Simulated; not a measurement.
# Sr4N2Br2, PBE: a self-consistent calculation at fixed positions

Program: an electronic-structure code (development build), plane waves with its own PAW datasets. The cell is strained, with displaced atoms. It was generated, and needn't be a real material.

## Input

Lengths are in Å, energies in eV and positions fractional. Keys for the starting density, mixing and convergence are left out.

```yaml
crystal:
  lattice:
    - [5.97497, 3.401373, -0.054446]
    - [-1.997419, 3.411354, 0.028444]
    - [-0.073839, -2.256064, 7.234513]
  atoms:
    - { symbol: Sr, position: [0.127275, 0.345875, 0.68289] }
    - { symbol: Sr, position: [0.609953, 0.861135, 0.697496] }
    - { symbol: Sr, position: [0.401078, 0.171278, 0.30145] }
    - { symbol: Sr, position: [0.906125, 0.657622, 0.286374] }
    - { symbol: "N", position: [0.240261, 0.759255, 0.510006] }
    - { symbol: "N", position: [0.750151, 0.276042, 0.518667] }
    - { symbol: Br, position: [0.996751, 0.034128, 0.997337] }
    - { symbol: Br, position: [0.498527, 0.527977, 0.0178] }
kpoints:
  mp_grid: { grid: [3, 5, 3], shift: [0.5, 0.5, 0.0] }
magnetization:
  spin_polarized: false
scf:
  occupations: { method: fermi_dirac }
  lower_state_search: "off"
hamiltonian:
  pseudopotentials: { kind: paw }
  xc: pbe
basis:
  ecutwfc: 420
```

## Result

- Free energy: -20520.9269 eV per cell, -2565.1159 eV per atom (its zero depends on the PAW datasets)
- Energy extrapolated to zero smearing: -20520.9267 eV per cell
- Valence electrons: 64
- k-points at the start of the run: 23
- Spin: not polarised

Electrons near each atom are the smooth valence density's integral over a sphere (radii in Å: Sr 1.40, N 1.02, Br 1.40). The spheres may overlap, only waves up to 11 Å⁻¹ are summed, and the values aren't ionic charges.

| Atom | Electrons |
|---|---|
| Sr 1 | 8.14 |
| Sr 2 | 8.11 |
| Sr 3 | 8.10 |
| Sr 4 | 8.09 |
| N 5 | 4.65 |
| N 6 | 4.59 |
| Br 7 | 6.17 |
| Br 8 | 6.18 |

Long-wave Fourier components of the smooth valence density, as the integral over the cell of the density times exp(-iG·r), in electrons:

| h k l | d, Å | Re | Im |
|---|---|---|---|
| 0 0 1 | 7.238 | -8.75 | -0.19 |
| 1 0 0 | 6.773 | -0.13 | -0.78 |
| 1 0 -1 | 5.432 | -0.04 | 1.41 |
| 1 0 1 | 4.570 | 0.01 | 0.83 |
| 0 1 0 | 3.827 | -0.47 | -0.71 |
| 0 1 -1 | 3.799 | 0.05 | -0.68 |
| 0 0 2 | 3.619 | -2.10 | -4.04 |
| 1 0 -2 | 3.447 | 0.40 | -0.31 |
| 1 -1 0 | 3.413 | 0.85 | 0.32 |
| 2 0 0 | 3.386 | 3.74 | -0.87 |
| 1 1 -1 | 3.365 | -0.45 | -1.10 |
| 2 0 -1 | 3.292 | -5.71 | 5.53 |
| 1 -1 1 | 3.264 | -5.71 | 0.74 |
| 1 1 0 | 3.256 | -5.29 | 0.64 |

This state isn't known to be the ground state.
